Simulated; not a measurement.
# CuZnTbO4BrBi2, a composed functional: a self-consistent calculation at fixed positions

Program: an electronic-structure code (development build), plane waves with its own PAW datasets. The cell is a stack of two films. It was generated, and needn't be a real material.

## Input

Lengths are in Å, energies in eV and positions fractional. Keys for the starting density, mixing and convergence are left out.

```yaml
crystal:
  lattice:
    - [4.010921, -0.019954, 0.012483]
    - [-0.01693, 3.33965, 0.00291]
    - [0.039119, 0.010751, 12.349563]
  atoms:
    - { symbol: Cu, position: [0.633711, 0.565644, 0.080379] }
    - { symbol: Zn, position: [0.154315, 0.074059, 0.061876] }
    - { symbol: Tb, position: [0.499056, 0.548438, 0.674612] }
    - { symbol: O, position: [0.01767, 0.600678, 0.553282] }
    - { symbol: O, position: [0.548189, 0.083614, 0.546647] }
    - { symbol: O, position: [0.041007, 0.655104, 0.803881] }
    - { symbol: O, position: [0.512928, 0.086363, 0.81827] }
    - { symbol: Br, position: [0.581955, 0.613049, 0.274067] }
    - { symbol: Bi, position: [0.071176, 0.09798, 0.465849] }
    - { symbol: Bi, position: [0.058443, 0.081677, 0.89942] }
kpoints:
  mp_grid: { grid: [5, 5, 2], shift: [0.0, 0.5, 0.5] }
magnetization:
  spin_polarized: false
scf:
  occupations: { method: fermi_dirac }
  lower_state_search: "off"
hamiltonian:
  pseudopotentials: { kind: paw }
  xc: { exchange: { pbe: 0.57, rpw86: 0.43 }, correlation: pbe }
basis:
  ecutwfc: 420
```

## Result

- Free energy: -49876.1793 eV per cell, -4987.6179 eV per atom (its zero depends on the PAW datasets)
- Energy extrapolated to zero smearing: -49875.8344 eV per cell
- Valence electrons: 111
- k-points at the start of the run: 25
- Spin: not polarised

Electrons near each atom are the smooth valence density's integral over a sphere (radii in Å: Cu 1.40, Zn 1.40, Tb 1.40, O 0.95, Br 1.40, Bi 1.40). The spheres may overlap, only waves up to 11 Å⁻¹ are summed, and the values aren't ionic charges.

| Atom | Electrons |
|---|---|
| Cu 1 | 18.45 |
| Zn 2 | 11.89 |
| Tb 3 | 16.92 |
| O 4 | 5.86 |
| O 5 | 5.74 |
| O 6 | 5.84 |
| O 7 | 5.70 |
| Br 8 | 6.10 |
| Bi 9 | 13.11 |
| Bi 10 | 13.62 |

Long-wave Fourier components of the smooth valence density, as its integral over the cell times exp(-iG·r), in electrons:

| h k l | d, Å | Re | Im |
|---|---|---|---|
| 0 0 1 | 12.349 | 8.56 | 16.2 |
| 0 0 2 | 6.175 | 18.2 | -15.9 |
| 0 0 3 | 4.117 | -6.16 | -15.5 |
| 1 0 0 | 4.011 | -4.79 | -1.65 |
| 1 0 1 | 3.822 | 7.15 | 1.18 |
| 1 0 -1 | 3.808 | -6.00 | 4.87 |
| 1 0 2 | 3.373 | 27.0 | 20.8 |
| 1 0 -2 | 3.354 | 8.14 | -28.1 |
| 0 1 0 | 3.340 | -4.30 | 0.76 |
| 0 1 1 | 3.225 | 0.50 | 0.48 |
| 0 1 -1 | 3.222 | 0.72 | 1.35 |
| 0 0 4 | 3.087 | -5.45 | -19.4 |
| 0 1 2 | 2.940 | 24.2 | 15.0 |
| 0 1 -2 | 2.935 | 4.34 | -34.4 |

This state isn't known to be the ground state.
